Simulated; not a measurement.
# Cs2Ni2Cl6, PBE: a self-consistent calculation at fixed positions

Program: an electronic-structure code (development build), plane waves with its own PAW datasets. The cell is a known structure type with other elements put in, at an estimated volume. It was generated, and needn't be a real material.

## Input

Lengths are in Å, energies in eV and positions fractional. Keys for the starting density, mixing and convergence are left out.

```yaml
crystal:
  lattice:
    - [7.183832, 0.0, 0.0]
    - [-3.591916, 6.221383, 0.0]
    - [0.0, 0.0, 5.99584]
  atoms:
    - { symbol: Cs, position: [0.3333, 0.6667, 0.75] }
    - { symbol: Cs, position: [0.6666, 0.3333, 0.25] }
    - { symbol: Ni, position: [0.0, 0.0, 0.0] }
    - { symbol: Ni, position: [0.0, 0.0, 0.5] }
    - { symbol: Cl, position: [0.15752, 0.31504, 0.25] }
    - { symbol: Cl, position: [0.84248, 0.15752, 0.75] }
    - { symbol: Cl, position: [0.68496, 0.84248, 0.25] }
    - { symbol: Cl, position: [0.84248, 0.68496, 0.75] }
    - { symbol: Cl, position: [0.15752, 0.84248, 0.25] }
    - { symbol: Cl, position: [0.31504, 0.15752, 0.75] }
kpoints:
  mp_grid: { grid: [3, 3, 3], shift: [0.0, 0.0, 0.0] }
magnetization:
  spin_polarized: false
scf:
  occupations: { method: fermi_dirac }
  lower_state_search: "off"
hamiltonian:
  pseudopotentials: { kind: paw }
  xc: pbe
basis:
  ecutwfc: 420
```

## Result

- Free energy: -29508.8406 eV per cell, -2950.8841 eV per atom (its zero depends on the PAW datasets)
- Energy extrapolated to zero smearing: -29508.6264 eV per cell
- Valence electrons: 96
- k-points at the start of the run: 8
- Spin: not polarised

Electrons near each atom are the smooth valence density's integral over a sphere (radii in Å: Cs 1.40, Ni 1.38, Cl 1.28). The spheres may overlap, only waves up to 11 Å⁻¹ are summed, and the values aren't ionic charges.

| Atom | Electrons |
|---|---|
| Cs 1 | 6.70 |
| Cs 2 | 6.70 |
| Ni 3 | 17.26 |
| Ni 4 | 17.26 |
| Cl 5 | 6.20 |
| Cl 6 | 6.20 |
| Cl 7 | 6.20 |
| Cl 8 | 6.20 |
| Cl 9 | 6.20 |
| Cl 10 | 6.20 |

Long-wave Fourier components of the smooth valence density, as its integral over the cell times exp(-iG·r), in electrons:

| h k l | d, Å | Re | Im |
|---|---|---|---|
| 0 1 0 | 6.221 | 34.9 | 0.00 |
| 1 0 0 | 6.221 | 34.9 | 0.00 |
| 1 -1 0 | 6.221 | 34.9 | 0.00 |
| 0 1 1 | 4.317 | -1.19 | 0.00 |
| 0 1 -1 | 4.317 | 1.19 | 0.00 |
| 1 0 1 | 4.317 | 1.19 | 0.00 |
| 1 0 -1 | 4.317 | -1.19 | 0.00 |
| 1 -1 1 | 4.317 | -1.19 | 0.00 |
| 1 -1 -1 | 4.317 | 1.19 | 0.00 |
| 1 1 0 | 3.592 | 28.6 | 0.00 |
| 1 -2 0 | 3.592 | 28.6 | 0.00 |
| 2 -1 0 | 3.592 | 28.6 | 0.01 |
| 0 2 0 | 3.111 | 13.3 | 0.00 |
| 2 0 0 | 3.111 | 13.3 | 0.00 |

This state isn't known to be the ground state.
